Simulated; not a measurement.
# NbPt3, a composed functional: a self-consistent calculation at fixed positions

Program: an electronic-structure code (development build), plane waves with its own PAW datasets. The cell is a known structure type with other elements put in, then strained and with its atoms displaced. It was generated, and needn't be a real material.

## Input

Lengths are in Å, energies in eV and positions fractional. Keys for the starting density, mixing and convergence are left out.

```yaml
crystal:
  lattice:
    - [-0.033178, 4.002844, 0.000911]
    - [3.898381, -0.033178, -0.018166]
    - [1.951284, 1.983896, -4.137439]
  atoms:
    - { symbol: Nb, position: [0.003373, 0.021082, 0.992558] }
    - { symbol: Pt, position: [0.759025, 0.250643, 0.488769] }
    - { symbol: Pt, position: [0.241021, 0.741324, 0.495666] }
    - { symbol: Pt, position: [0.496675, 0.476837, 0.001054] }
kpoints:
  mp_grid: { grid: [5, 5, 4], shift: [0.5, 0.0, 0.5] }
magnetization:
  spin_polarized: false
scf:
  occupations: { method: fermi_dirac }
  lower_state_search: "off"
hamiltonian:
  pseudopotentials: { kind: paw }
  xc:
    exchange: { pbe: { weight: 1.0, kappa: 0.74, mu: 0.1705 } }
    correlation: lda
basis:
  ecutwfc: 420
```

## Result

- Free energy: -42172.3058 eV per cell, -10543.0764 eV per atom (its zero depends on the PAW datasets)
- Energy extrapolated to zero smearing: -42172.2678 eV per cell
- Valence electrons: 67
- k-points at the start of the run: 50
- Spin: not polarised

Electrons near each atom are the smooth valence density's integral over a sphere (radii in Å: Nb 1.40, Pt 1.40). The spheres may overlap, only waves up to 11 Å⁻¹ are summed, and the values aren't ionic charges.

| Atom | Electrons |
|---|---|
| Nb 1 | 11.31 |
| Pt 2 | 17.12 |
| Pt 3 | 17.13 |
| Pt 4 | 17.16 |

Long-wave Fourier components of the smooth valence density, as the integral over the cell of the density times exp(-iG·r), in electrons:

| h k l | d, Å | Re | Im |
|---|---|---|---|
| 0 0 1 | 4.129 | -4.69 | -1.00 |
| 1 0 0 | 3.602 | -3.11 | -0.43 |
| 1 0 1 | 3.601 | -5.41 | -0.02 |
| 0 1 1 | 3.537 | -4.22 | -2.42 |
| 0 1 0 | 3.512 | -5.16 | -2.88 |
| 1 -1 0 | 2.816 | -4.07 | -0.05 |
| 1 1 1 | 2.769 | -4.00 | -0.55 |
| 1 -1 -1 | 2.334 | 29.1 | -1.85 |
| 1 -1 1 | 2.319 | 28.8 | 0.07 |
| 1 1 2 | 2.307 | 28.5 | 2.90 |
| 1 1 0 | 2.293 | 28.2 | 1.00 |
| 1 0 -1 | 2.268 | -4.48 | -0.47 |
| 1 0 2 | 2.268 | -3.06 | 0.29 |
| 0 1 2 | 2.258 | -2.92 | -1.23 |

This state isn't known to be the ground state.
